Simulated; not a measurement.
# Sb2Mg2Sr, r2SCAN: a self-consistent calculation at fixed positions

Program: an electronic-structure code (development build), plane waves with its own PAW datasets. The cell is a crystal's, with a point defect. It was generated, and needn't be a real material.

## Input

Lengths are in Å, energies in eV and positions fractional. Keys for the starting density, mixing and convergence are left out.

```yaml
crystal:
  lattice:
    - [4.630364, 0.081439, 0.003826]
    - [-2.244653, 4.002385, -0.079752]
    - [0.006295, -0.147867, 7.566002]
  atoms:
    - { symbol: Sb, position: [0.336592, 0.674213, 0.635352] }
    - { symbol: Mg, position: [0.668361, 0.356946, 0.366302] }
    - { symbol: Mg, position: [0.664834, 0.317451, 0.750434] }
    - { symbol: Sb, position: [0.328327, 0.651424, 0.261188] }
    - { symbol: Sr, position: [0.011641, 0.025812, 0.002537] }
kpoints:
  mp_grid: { grid: [5, 5, 3], shift: [0.0, 0.5, 0.5] }
magnetization:
  spin_polarized: false
scf:
  occupations: { method: fermi_dirac }
  lower_state_search: "off"
hamiltonian:
  pseudopotentials: { kind: paw }
  xc: r2scan
basis:
  ecutwfc: 500
```

## Result

- Free energy: -20407.7591 eV per cell, -4081.5518 eV per atom (its zero depends on the PAW datasets)
- Energy extrapolated to zero smearing: -20407.7382 eV per cell
- Valence electrons: 60
- k-points at the start of the run: 38
- Spin: not polarised

Electrons near each atom are the smooth valence density's integral over a sphere (radii in Å: Sb 1.40, Mg 1.40, Sr 1.40). The spheres may overlap, only waves up to 11 Å⁻¹ are summed, and the values aren't ionic charges.

| Atom | Electrons |
|---|---|
| Sb 1 | 13.21 |
| Mg 2 | 8.90 |
| Mg 3 | 9.05 |
| Sb 4 | 13.33 |
| Sr 5 | 8.04 |

Long-wave Fourier components of the smooth valence density, as the integral over the cell of the density times exp(-iG·r), in electrons:

| h k l | d, Å | Re | Im |
|---|---|---|---|
| 0 0 1 | 7.562 | -7.46 | -1.12 |
| 1 0 0 | 4.078 | -12.8 | -5.78 |
| 0 1 0 | 4.039 | -13.6 | 4.19 |
| 1 -1 0 | 3.956 | -12.0 | 5.68 |
| 0 0 2 | 3.781 | -14.7 | -1.48 |
| 0 1 -1 | 3.622 | 8.08 | -6.28 |
| 1 0 -1 | 3.615 | 15.9 | 2.03 |
| 1 0 1 | 3.564 | 7.60 | 1.22 |
| 1 -1 1 | 3.537 | 14.6 | -3.08 |
| 0 1 1 | 3.506 | 15.8 | -0.81 |
| 1 -1 -1 | 3.475 | 7.30 | 0.69 |
| 0 1 -2 | 2.815 | 1.07 | -0.34 |
| 1 0 -2 | 2.797 | 24.7 | 1.20 |
| 1 -1 2 | 2.763 | 24.8 | -0.60 |

This state isn't known to be the ground state.
